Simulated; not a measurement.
# Ni2O6Y2, PBE +U: a self-consistent calculation at fixed positions

Program: an electronic-structure code (development build), plane waves with its own PAW datasets. The cell is a known structure type with other elements put in, at an estimated volume. It was generated, and needn't be a real material.

## Input

Lengths are in Å, energies in eV and positions fractional. Keys for the starting density, mixing and convergence are left out.

```yaml
crystal:
  lattice:
    - [0.0, 3.87048625, 3.87048625]
    - [3.87048625, 0.0, 3.87048625]
    - [3.87048625, 3.87048625, 0.0]
  atoms:
    - { symbol: Ni, position: [0.0, 0.0, 0.0], spin: 3.0 }
    - { symbol: Ni, position: [0.5, 0.5, 0.5], spin: 3.0 }
    - { symbol: O, position: [0.75, 0.25, 0.25] }
    - { symbol: O, position: [0.25, 0.75, 0.75] }
    - { symbol: O, position: [0.25, 0.75, 0.25] }
    - { symbol: O, position: [0.75, 0.25, 0.75] }
    - { symbol: O, position: [0.25, 0.25, 0.75] }
    - { symbol: O, position: [0.75, 0.75, 0.25] }
    - { symbol: "Y", position: [0.25, 0.25, 0.25] }
    - { symbol: "Y", position: [0.75, 0.75, 0.75] }
kpoints:
  mp_grid: { grid: [4, 4, 4], shift: [0.0, 0.0, 0.0] }
magnetization:
  spin_polarized: true
scf:
  occupations: { method: fermi_dirac }
hamiltonian:
  pseudopotentials: { kind: paw }
  xc: pbe
  hubbard:
    projectors: all-electron-ortho-atomic
    sites: [{ species: Ni, l: d, u_eff: 1.87 }]
basis:
  ecutwfc: 420
```

## Result

- Free energy: -22784.0730 eV per cell, -2278.4073 eV per atom (its zero depends on the PAW datasets)
- Energy extrapolated to zero smearing: -22784.0488 eV per cell
- Valence electrons: 94
- k-points at the start of the run: 8
- Spin: collinear
- Total spin moment of the cell: about 1.6 μB

Electrons near each atom are the smooth valence density's integral over a sphere (radii in Å: Ni 1.38, O 0.95, Y 1.40). The spheres may overlap, only waves up to 11 Å⁻¹ are summed, and the values aren't ionic charges. The spin moments are the program's own, from other spheres that don't overlap.

| Atom | Electrons | Spin moment, μB |
|---|---|---|
| Ni 1 | 18.53 | 0.81 |
| Ni 2 | 18.53 | 0.81 |
| O 3 | 5.64 | -0.01 |
| O 4 | 5.64 | -0.01 |
| O 5 | 5.64 | -0.01 |
| O 6 | 5.64 | -0.01 |
| O 7 | 5.64 | -0.01 |
| O 8 | 5.64 | -0.01 |
| Y 9 | 8.47 | 0.00 |
| Y 10 | 8.47 | 0.00 |

Long-wave Fourier components of the smooth valence density, as the integral over the cell of the density times exp(-iG·r), in electrons:

| h k l | d, Å | Re | Im |
|---|---|---|---|
| 0 1 1 | 3.870 | 26.7 | 0.00 |
| 1 0 1 | 3.870 | 26.7 | 0.00 |
| 1 1 0 | 3.870 | 26.7 | 0.00 |
| 0 1 -1 | 2.737 | 26.4 | 0.00 |
| 1 0 -1 | 2.737 | 26.4 | 0.00 |
| 1 1 2 | 2.737 | 26.4 | 0.00 |
| 1 2 1 | 2.737 | 26.4 | 0.00 |
| 1 -1 0 | 2.737 | 26.4 | 0.00 |
| 2 1 1 | 2.737 | 26.4 | 0.00 |
| 0 0 2 | 2.235 | -5.01 | 0.00 |
| 0 2 0 | 2.235 | -5.01 | 0.00 |
| 2 0 0 | 2.235 | -5.01 | 0.00 |
| 2 2 2 | 2.235 | -5.01 | 0.00 |
| 0 2 2 | 1.935 | 42.7 | 0.00 |

This state isn't known to be the ground state.
